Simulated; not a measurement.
# In2O6B2, PBE: a self-consistent calculation at fixed positions

Program: an electronic-structure code (development build), plane waves with its own PAW datasets. The cell matches entry 2010257 of the Crystallography Open Database, at 1.030 times its volume per atom.

## Input

Lengths are in Å, energies in eV and positions fractional. Keys for the starting density, mixing and convergence are left out.

```yaml
crystal:
  lattice:
    - [2.43456343, 1.4055909, 5.19661671]
    - [-2.43456343, 1.4055909, 5.19661671]
    - [0.0, -2.81119191, 5.19661671]
  atoms:
    - { symbol: In, position: [0.0, 0.0, 0.0] }
    - { symbol: In, position: [0.5, 0.5, 0.5] }
    - { symbol: O, position: [0.9638, 0.5362, 0.25] }
    - { symbol: O, position: [0.25, 0.9638, 0.5362] }
    - { symbol: O, position: [0.5362, 0.25, 0.9638] }
    - { symbol: O, position: [0.0362, 0.4638, 0.75] }
    - { symbol: O, position: [0.75, 0.0362, 0.4638] }
    - { symbol: O, position: [0.4638, 0.75, 0.0362] }
    - { symbol: B, position: [0.25, 0.25, 0.25] }
    - { symbol: B, position: [0.75, 0.75, 0.75] }
kpoints:
  mp_grid: { grid: [5, 5, 5], shift: [0.5, 0.5, 0.5] }
magnetization:
  spin_polarized: true
scf:
  occupations: { method: methfessel_paxton, width: 0.1081 }
hamiltonian:
  pseudopotentials: { kind: paw }
  xc: pbe
total_charge: 1
basis:
  ecutwfc: 420
```

## Result

- Free energy: -14924.3789 eV per cell, -1492.4379 eV per atom (its zero depends on the PAW datasets)
- Energy extrapolated to zero smearing: -14924.3796 eV per cell
- Valence electrons: 67
- k-points at the start of the run: 19
- Spin: collinear
- Total spin moment of the cell: about 1.0 μB

Electrons near each atom are the smooth valence density's integral over a sphere (radii in Å: In 1.40, O 0.95, B 1.15). The spheres may overlap, only waves up to 11 Å⁻¹ are summed, and the values aren't ionic charges. The spin moments are the program's own, from other spheres that don't overlap.

| Atom | Electrons | Spin moment, μB |
|---|---|---|
| In 1 | 11.45 | 0.01 |
| In 2 | 11.45 | 0.01 |
| O 3 | 5.80 | 0.11 |
| O 4 | 5.80 | 0.11 |
| O 5 | 5.80 | 0.11 |
| O 6 | 5.80 | 0.11 |
| O 7 | 5.80 | 0.11 |
| O 8 | 5.80 | 0.11 |
| B 9 | 5.06 | 0.00 |
| B 10 | 5.06 | 0.00 |

Long-wave Fourier components of the smooth valence density, as its integral over the cell times exp(-iG·r), in electrons:

| h k l | d, Å | Re | Im |
|---|---|---|---|
| 1 1 0 | 3.709 | 8.87 | 0.00 |
| 0 1 1 | 3.709 | 8.87 | 0.00 |
| 1 0 1 | 3.709 | 8.87 | 0.00 |
| 1 1 2 | 2.862 | 21.3 | 0.00 |
| 1 2 1 | 2.862 | 21.3 | 0.00 |
| 2 1 1 | 2.862 | 21.3 | 0.00 |
| 2 2 2 | 2.598 | -12.8 | 0.00 |
| 0 1 -1 | 2.435 | 3.58 | 0.00 |
| 1 0 -1 | 2.435 | 3.58 | 0.00 |
| 1 -1 0 | 2.435 | 3.58 | 0.00 |
| 1 0 2 | 2.205 | -16.4 | 0.00 |
| 1 2 0 | 2.205 | 16.4 | 0.00 |
| 0 1 2 | 2.205 | 16.4 | 0.00 |
| 0 2 1 | 2.205 | -16.4 | 0.00 |

This state isn't known to be the ground state.
